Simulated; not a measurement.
# CrO3Sm, PBE: a self-consistent calculation at fixed positions

Program: an electronic-structure code (development build), plane waves with its own PAW datasets. The cell is a known structure type with other elements put in, then strained and with its atoms displaced. It was generated, and needn't be a real material.

## Input

Lengths are in Å, energies in eV and positions fractional. Keys for the starting density, mixing and convergence are left out.

```yaml
crystal:
  lattice:
    - [3.679855, -0.122767, -0.019365]
    - [-0.122767, 3.906467, -0.027071]
    - [-0.019365, -0.027071, 3.730939]
  atoms:
    - { symbol: Cr, position: [0.535322, 0.477274, 0.534039] }
    - { symbol: O, position: [0.482191, 0.457515, 0.979683] }
    - { symbol: O, position: [0.981229, 0.462954, 0.46308] }
    - { symbol: O, position: [0.461461, 0.025333, 0.497342] }
    - { symbol: Sm, position: [0.019661, 0.013828, 0.976283] }
kpoints:
  mp_grid: { grid: [5, 5, 5], shift: [0.0, 0.5, 0.0] }
magnetization:
  spin_polarized: false
scf:
  occupations: { method: gaussian, width: 0.1764 }
  lower_state_search: "off"
hamiltonian:
  pseudopotentials: { kind: paw }
  xc: pbe
basis:
  ecutwfc: 420
```

## Result

- Free energy: -13323.3986 eV per cell, -2664.6797 eV per atom (its zero depends on the PAW datasets)
- Energy extrapolated to zero smearing: -13323.1985 eV per cell
- Valence electrons: 48
- k-points at the start of the run: 63
- Spin: not polarised

Electrons near each atom are the smooth valence density's integral over a sphere (radii in Å: Cr 1.40, O 0.95, Sm 1.40). The spheres may overlap, only waves up to 11 Å⁻¹ are summed, and the values aren't ionic charges.

| Atom | Electrons |
|---|---|
| Cr 1 | 15.84 |
| O 2 | 5.83 |
| O 3 | 5.83 |
| O 4 | 5.76 |
| Sm 5 | 13.77 |

Long-wave Fourier components of the smooth valence density, as the integral over the cell of the density times exp(-iG·r), in electrons:

| h k l | d, Å | Re | Im |
|---|---|---|---|
| 0 1 0 | 3.900 | -4.69 | -5.81 |
| 0 0 1 | 3.731 | -4.89 | 3.21 |
| 1 0 0 | 3.674 | -4.79 | -0.14 |
| 1 -1 0 | 2.765 | 12.3 | -5.30 |
| 0 1 -1 | 2.716 | 11.7 | 1.36 |
| 0 1 1 | 2.676 | 12.1 | 0.70 |
| 1 0 -1 | 2.632 | 11.7 | -0.67 |
| 1 0 1 | 2.603 | 11.3 | -4.71 |
| 1 1 0 | 2.592 | 11.6 | -2.48 |
| 1 -1 1 | 2.224 | 10.0 | 6.51 |
| 1 -1 -1 | 2.219 | 8.49 | -0.85 |
| 1 1 -1 | 2.146 | 8.19 | -1.53 |
| 1 1 1 | 2.111 | 7.72 | 5.44 |
| 0 2 0 | 1.950 | 18.9 | 2.84 |

This state isn't known to be the ground state. Spin polarisation was switched off, and a magnetic state may lie much lower.
